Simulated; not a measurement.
# Ni2S4H2, r2SCAN +U: a self-consistent calculation at fixed positions

Program: an electronic-structure code (development build), plane waves with its own PAW datasets. The cell is a known structure type with other elements put in, at an estimated volume. It was generated, and needn't be a real material.

## Input

Lengths are in Å, energies in eV and positions fractional. Keys for the starting density, mixing and convergence are left out.

```yaml
crystal:
  lattice:
    - [5.79284583, 0.0, 0.0]
    - [0.0, 5.12086678, 0.0]
    - [0.0, 0.0, 3.56840247]
  atoms:
    - { symbol: Ni, position: [0.0, 0.2617, 0.0], spin: 2.0 }
    - { symbol: Ni, position: [0.5, 0.7383, 0.5], spin: -2.0 }
    - { symbol: S, position: [0.3788, 0.4814, 0.0] }
    - { symbol: S, position: [0.8788, 0.5186, 0.5] }
    - { symbol: S, position: [0.6708, 0.0142, 0.0] }
    - { symbol: S, position: [0.1708, 0.9858, 0.5] }
    - { symbol: H, position: [0.5275, 0.211, 0.0] }
    - { symbol: H, position: [0.0275, 0.789, 0.5] }
kpoints:
  mp_grid: { grid: [3, 4, 5], shift: [0.5, 0.5, 0.0] }
magnetization:
  spin_polarized: true
scf:
  occupations: { method: methfessel_paxton, width: 0.0116 }
hamiltonian:
  pseudopotentials: { kind: paw }
  xc: r2scan
  hubbard:
    projectors: all-electron-ortho-atomic
    sites: [{ species: Ni, l: d, u_eff: 4.25 }]
basis:
  ecutwfc: 500
```

## Result

- Free energy: -15343.5265 eV per cell, -1917.9408 eV per atom (its zero depends on the PAW datasets)
- Energy extrapolated to zero smearing: -15343.5265 eV per cell
- Valence electrons: 62
- k-points at the start of the run: 18
- Spin: collinear
- Total spin moment of the cell: about -2.0 μB

Electrons near each atom are the smooth valence density's integral over a sphere (radii in Å: Ni 1.38, S 1.32, H 0.66). The spheres may overlap, only waves up to 11 Å⁻¹ are summed, and the values aren't ionic charges. The spin moments are the program's own, from other spheres that don't overlap.

| Atom | Electrons | Spin moment, μB |
|---|---|---|
| Ni 1 | 17.57 | -1.43 |
| Ni 2 | 17.57 | -1.43 |
| S 3 | 5.42 | 0.10 |
| S 4 | 5.42 | 0.10 |
| S 5 | 5.64 | 0.02 |
| S 6 | 5.64 | 0.02 |
| H 7 | 0.88 | 0.01 |
| H 8 | 0.88 | 0.01 |

Long-wave Fourier components of the smooth valence density, as its integral over the cell times exp(-iG·r), in electrons:

| h k l | d, Å | Re | Im |
|---|---|---|---|
| 0 1 0 | 5.121 | -1.94 | 0.00 |
| 1 1 0 | 3.837 | 0.27 | -27.3 |
| 1 -1 0 | 3.837 | -0.27 | 27.3 |
| 1 0 1 | 3.038 | 19.5 | 1.20 |
| 1 0 -1 | 3.038 | 19.5 | 1.20 |
| 0 1 1 | 2.928 | 0.00 | -28.8 |
| 0 1 -1 | 2.928 | 0.00 | -28.8 |
| 2 0 0 | 2.896 | 25.2 | 0.34 |
| 1 1 1 | 2.613 | -1.18 | 6.18 |
| 1 1 -1 | 2.613 | -1.18 | 6.18 |
| 1 -1 1 | 2.613 | -1.18 | 6.18 |
| 1 -1 -1 | 2.613 | -1.18 | 6.18 |
| 0 2 0 | 2.560 | -18.0 | 0.00 |
| 2 1 0 | 2.521 | -3.74 | -6.80 |

This state isn't known to be the ground state.
